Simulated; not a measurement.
# S4C4N4Ag4, a composed functional: a self-consistent calculation at fixed positions

Program: an electronic-structure code (development build), plane waves with its own PAW datasets. The cell matches entry 2300528 of the Crystallography Open Database, at 1.039 times its volume per atom.

## Input

Lengths are in Å, energies in eV and positions fractional. Keys for the starting density, mixing and convergence are left out.

```yaml
crystal:
  lattice:
    - [4.13542669, 0.0, 0.0]
    - [0.0, 7.13343379, 0.0]
    - [0.0, 0.0, 11.36305462]
  atoms:
    - { symbol: S, position: [0.0, 0.525, 0.239] }
    - { symbol: S, position: [0.5, 0.975, 0.739] }
    - { symbol: S, position: [0.0, 0.475, 0.761] }
    - { symbol: S, position: [0.5, 0.025, 0.261] }
    - { symbol: C, position: [0.0, 0.656, 0.106] }
    - { symbol: C, position: [0.5, 0.844, 0.606] }
    - { symbol: C, position: [0.0, 0.344, 0.894] }
    - { symbol: C, position: [0.5, 0.156, 0.394] }
    - { symbol: "N", position: [0.0, 0.758, 0.029] }
    - { symbol: "N", position: [0.5, 0.742, 0.529] }
    - { symbol: "N", position: [0.0, 0.242, 0.971] }
    - { symbol: "N", position: [0.5, 0.258, 0.471] }
    - { symbol: Ag, position: [0.0, 0.1718, 0.1434] }
    - { symbol: Ag, position: [0.5, 0.3282, 0.6434] }
    - { symbol: Ag, position: [0.0, 0.8282, 0.8566] }
    - { symbol: Ag, position: [0.5, 0.6718, 0.3566] }
kpoints:
  mp_grid: { grid: [4, 3, 2], shift: [0.0, 0.5, 0.5] }
magnetization:
  spin_polarized: false
scf:
  occupations: { method: gaussian, width: 0.0708 }
  lower_state_search: "off"
hamiltonian:
  pseudopotentials: { kind: paw }
  xc:
    exchange: { pbe: { weight: 1.0, kappa: 1.289, mu: 0.2214 } }
    correlation: pbesol
basis:
  ecutwfc: 420
```

## Result

- Free energy: -36612.3791 eV per cell, -2288.2737 eV per atom (its zero depends on the PAW datasets)
- Energy extrapolated to zero smearing: -36612.3791 eV per cell
- Valence electrons: 136
- k-points at the start of the run: 6
- Spin: not polarised

Electrons near each atom are the smooth valence density's integral over a sphere (radii in Å: S 1.32, C 1.06, N 1.02, Ag 1.40). The spheres may overlap, only waves up to 11 Å⁻¹ are summed, and the values aren't ionic charges.

| Atom | Electrons |
|---|---|
| S 1 | 5.46 |
| S 2 | 5.46 |
| S 3 | 5.46 |
| S 4 | 5.46 |
| C 5 | 4.81 |
| C 6 | 4.81 |
| C 7 | 4.81 |
| C 8 | 4.81 |
| N 9 | 5.45 |
| N 10 | 5.45 |
| N 11 | 5.45 |
| N 12 | 5.45 |
| Ag 13 | 18.08 |
| Ag 14 | 18.08 |
| Ag 15 | 18.08 |
| Ag 16 | 18.08 |

Long-wave Fourier components of the smooth valence density, as its integral over the cell times exp(-iG·r), in electrons:

| h k l | d, Å | Re | Im |
|---|---|---|---|
| 0 1 1 | 6.042 | 13.5 | 0.00 |
| 0 1 -1 | 6.042 | 13.5 | 0.00 |
| 0 0 2 | 5.681 | -14.2 | 0.00 |
| 0 1 2 | 4.444 | -37.5 | 0.00 |
| 0 1 -2 | 4.444 | 37.5 | 0.00 |
| 1 0 1 | 3.886 | 61.8 | 0.00 |
| 1 0 -1 | 3.886 | 61.8 | 0.00 |
| 1 1 0 | 3.578 | 8.72 | 0.00 |
| 1 -1 0 | 3.578 | 8.72 | 0.00 |
| 0 2 0 | 3.567 | -37.8 | 0.00 |
| 1 1 1 | 3.413 | -28.2 | 0.00 |
| 1 1 -1 | 3.413 | 28.2 | 0.00 |
| 1 -1 1 | 3.413 | 28.2 | 0.00 |
| 1 -1 -1 | 3.413 | -28.2 | 0.00 |

This state isn't known to be the ground state.
